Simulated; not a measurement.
# HfP, LDA: a self-consistent calculation at fixed positions

Program: an electronic-structure code (development build), plane waves with its own PAW datasets. The cell is a known structure type with other elements put in, then strained and with its atoms displaced. It was generated, and needn't be a real material.

## Input

Lengths are in Å, energies in eV and positions fractional. Keys for the starting density, mixing and convergence are left out.

```yaml
crystal:
  lattice:
    - [0.109955, 2.65912, 2.648118]
    - [2.693675, 0.024319, 2.733754]
    - [2.720751, 2.771833, -0.002757]
  atoms:
    - { symbol: Hf, position: [0.013163, 0.0107, 0.9841] }
    - { symbol: P, position: [0.502614, 0.519491, 0.517166] }
kpoints:
  mp_grid: { grid: [6, 6, 6], shift: [0.0, 0.0, 0.5] }
magnetization:
  spin_polarized: false
scf:
  occupations: { method: fermi_dirac }
  lower_state_search: "off"
hamiltonian:
  pseudopotentials: { kind: paw }
  xc: lda
basis:
  ecutwfc: 420
```

## Result

- Free energy: -16205.1613 eV per cell, -8102.5806 eV per atom (its zero depends on the PAW datasets)
- Energy extrapolated to zero smearing: -16205.1497 eV per cell
- Valence electrons: 31
- k-points at the start of the run: 108
- Spin: not polarised

Electrons near each atom are the smooth valence density's integral over a sphere (radii in Å: Hf 1.40, P 1.39). The spheres may overlap, only waves up to 11 Å⁻¹ are summed, and the values aren't ionic charges.

| Atom | Electrons |
|---|---|
| Hf 1 | 23.97 |
| P 2 | 4.79 |

Long-wave Fourier components of the smooth valence density, as the integral over the cell of the density times exp(-iG·r), in electrons:

| h k l | d, Å | Re | Im |
|---|---|---|---|
| 0 0 1 | 3.150 | 15.8 | 2.04 |
| 1 1 1 | 3.148 | 15.9 | -0.37 |
| 0 1 0 | 3.108 | 15.8 | -0.94 |
| 1 0 0 | 2.978 | 15.4 | -1.41 |
| 1 0 1 | 2.700 | 17.5 | 0.11 |
| 1 1 0 | 2.690 | 17.2 | -2.59 |
| 0 1 1 | 2.649 | 17.1 | 0.23 |
| 1 1 2 | 1.942 | 11.9 | 0.47 |
| 0 1 -1 | 1.939 | 11.8 | -1.94 |
| 1 2 1 | 1.919 | 11.6 | -1.44 |
| 2 1 1 | 1.874 | 11.3 | -1.53 |
| 1 0 -1 | 1.858 | 11.0 | -1.98 |
| 1 -1 0 | 1.843 | 11.1 | -0.15 |
| 1 0 2 | 1.659 | 9.44 | 1.08 |

This state isn't known to be the ground state.
